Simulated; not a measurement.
# Pb2Pd4Tm4, a composed functional: a self-consistent calculation at fixed positions

Program: an electronic-structure code (development build), plane waves with its own PAW datasets. The cell is a known structure type with other elements put in, at an estimated volume. It was generated, and needn't be a real material.

## Input

Lengths are in Å, energies in eV and positions fractional. Keys for the starting density, mixing and convergence are left out.

```yaml
crystal:
  lattice:
    - [7.575378, 0.0, 0.0]
    - [0.0, 7.575378, 0.0]
    - [0.0, 0.0, 3.621492]
  atoms:
    - { symbol: Pb, position: [0.0, 0.0, 0.0] }
    - { symbol: Pb, position: [0.5, 0.5, 0.0] }
    - { symbol: Pd, position: [0.3762, 0.8762, 0.0] }
    - { symbol: Pd, position: [0.1238, 0.3762, 0.0] }
    - { symbol: Pd, position: [0.6238, 0.1238, 0.0] }
    - { symbol: Pd, position: [0.8762, 0.6238, 0.0] }
    - { symbol: Tm, position: [0.1746, 0.6746, 0.5] }
    - { symbol: Tm, position: [0.3254, 0.1746, 0.5] }
    - { symbol: Tm, position: [0.8254, 0.3254, 0.5] }
    - { symbol: Tm, position: [0.6746, 0.8254, 0.5] }
kpoints:
  mp_grid: { grid: [3, 3, 5], shift: [0.5, 0.5, 0.0] }
magnetization:
  spin_polarized: false
scf:
  occupations: { method: fermi_dirac }
  lower_state_search: "off"
hamiltonian:
  pseudopotentials: { kind: paw }
  xc: { exchange: { rpbe: 0.24, rpw86: 0.76 }, correlation: lyp }
basis:
  ecutwfc: 420
```

## Result

- Free energy: -103770.5578 eV per cell, -10377.0558 eV per atom (its zero depends on the PAW datasets)
- Energy extrapolated to zero smearing: -103769.8281 eV per cell
- Valence electrons: 192
- k-points at the start of the run: 9
- Spin: not polarised

Electrons near each atom are the smooth valence density's integral over a sphere (radii in Å: Pb 1.40, Pd 1.40, Tm 1.40). The spheres may overlap, only waves up to 11 Å⁻¹ are summed, and the values aren't ionic charges.

| Atom | Electrons |
|---|---|
| Pb 1 | 12.18 |
| Pb 2 | 12.18 |
| Pd 3 | 17.47 |
| Pd 4 | 17.47 |
| Pd 5 | 17.47 |
| Pd 6 | 17.47 |
| Tm 7 | 21.04 |
| Tm 8 | 21.04 |
| Tm 9 | 21.04 |
| Tm 10 | 21.04 |

Long-wave Fourier components of the smooth valence density, as its integral over the cell times exp(-iG·r), in electrons:

| h k l | d, Å | Re | Im |
|---|---|---|---|
| 1 1 0 | 5.357 | -25.8 | 0.00 |
| 1 -1 0 | 5.357 | -25.8 | 0.00 |
| 0 2 0 | 3.788 | -22.1 | 0.00 |
| 2 0 0 | 3.788 | -22.1 | 0.00 |
| 0 0 1 | 3.622 | 1.65 | 0.00 |
| 1 2 0 | 3.388 | -12.8 | 0.00 |
| 1 -2 0 | 3.388 | 12.8 | 0.00 |
| 2 1 0 | 3.388 | 12.8 | 0.00 |
| 2 -1 0 | 3.388 | -12.8 | 0.00 |
| 1 1 1 | 3.000 | 4.43 | 0.00 |
| 1 1 -1 | 3.000 | 4.43 | 0.00 |
| 1 -1 1 | 3.000 | 4.43 | 0.00 |
| 1 -1 -1 | 3.000 | 4.43 | 0.00 |
| 2 2 0 | 2.678 | 33.3 | 0.00 |

This state isn't known to be the ground state.
